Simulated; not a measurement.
# Ag2Cd2, r2SCAN: a self-consistent calculation at fixed positions

Program: an electronic-structure code (development build), plane waves with its own PAW datasets. The cell is disordered. It was generated, and needn't be a real material.

## Input

Lengths are in Å, energies in eV and positions fractional. Keys for the starting density, mixing and convergence are left out.

```yaml
crystal:
  lattice:
    - [5.114473, 0.66262, -0.257336]
    - [0.742754, 3.978388, 0.799134]
    - [-0.908304, -0.515206, 3.92874]
  atoms:
    - { symbol: Ag, position: [0.857162, 0.655975, 0.314055] }
    - { symbol: Ag, position: [0.814851, 0.207399, 0.820723] }
    - { symbol: Cd, position: [0.342499, 0.542912, 0.055702] }
    - { symbol: Cd, position: [0.240191, 0.011065, 0.506828] }
kpoints:
  mp_grid: { grid: [4, 5, 5], shift: [0.0, 0.0, 0.0] }
magnetization:
  spin_polarized: false
scf:
  occupations: { method: tetrahedron }
  lower_state_search: "off"
hamiltonian:
  pseudopotentials: { kind: paw }
  xc: r2scan
basis:
  ecutwfc: 500
```

## Result

- Free energy: -31743.7235 eV per cell, -7935.9309 eV per atom (its zero depends on the PAW datasets)
- Valence electrons: 78
- k-points at the start of the run: 51
- Spin: not polarised

Electrons near each atom are the smooth valence density's integral over a sphere (radii in Å: Ag 1.40, Cd 1.40). The spheres may overlap, only waves up to 11 Å⁻¹ are summed, and the values aren't ionic charges.

| Atom | Electrons |
|---|---|
| Ag 1 | 18.14 |
| Ag 2 | 18.07 |
| Cd 3 | 18.81 |
| Cd 4 | 18.86 |

Long-wave Fourier components of the smooth valence density, as its integral over the cell times exp(-iG·r), in electrons:

| h k l | d, Å | Re | Im |
|---|---|---|---|
| 1 0 0 | 4.700 | 8.07 | -3.62 |
| 0 1 0 | 3.917 | -3.81 | 1.11 |
| 0 0 1 | 3.868 | -0.35 | -4.91 |
| 1 1 0 | 3.616 | 11.1 | -5.94 |
| 1 0 -1 | 3.572 | -4.47 | 4.63 |
| 0 1 1 | 2.931 | 0.50 | 9.35 |
| 1 1 -1 | 2.826 | 13.2 | 1.22 |
| 1 -1 0 | 2.632 | -0.13 | -4.20 |
| 1 0 1 | 2.619 | -12.1 | 3.47 |
| 0 1 -1 | 2.603 | -38.7 | -17.4 |
| 1 1 1 | 2.489 | 22.4 | 34.3 |
| 1 -1 -1 | 2.485 | 8.16 | 40.5 |
| 2 1 0 | 2.368 | -11.2 | -10.3 |
| 2 0 -1 | 2.354 | -1.25 | 13.4 |

This state isn't known to be the ground state.
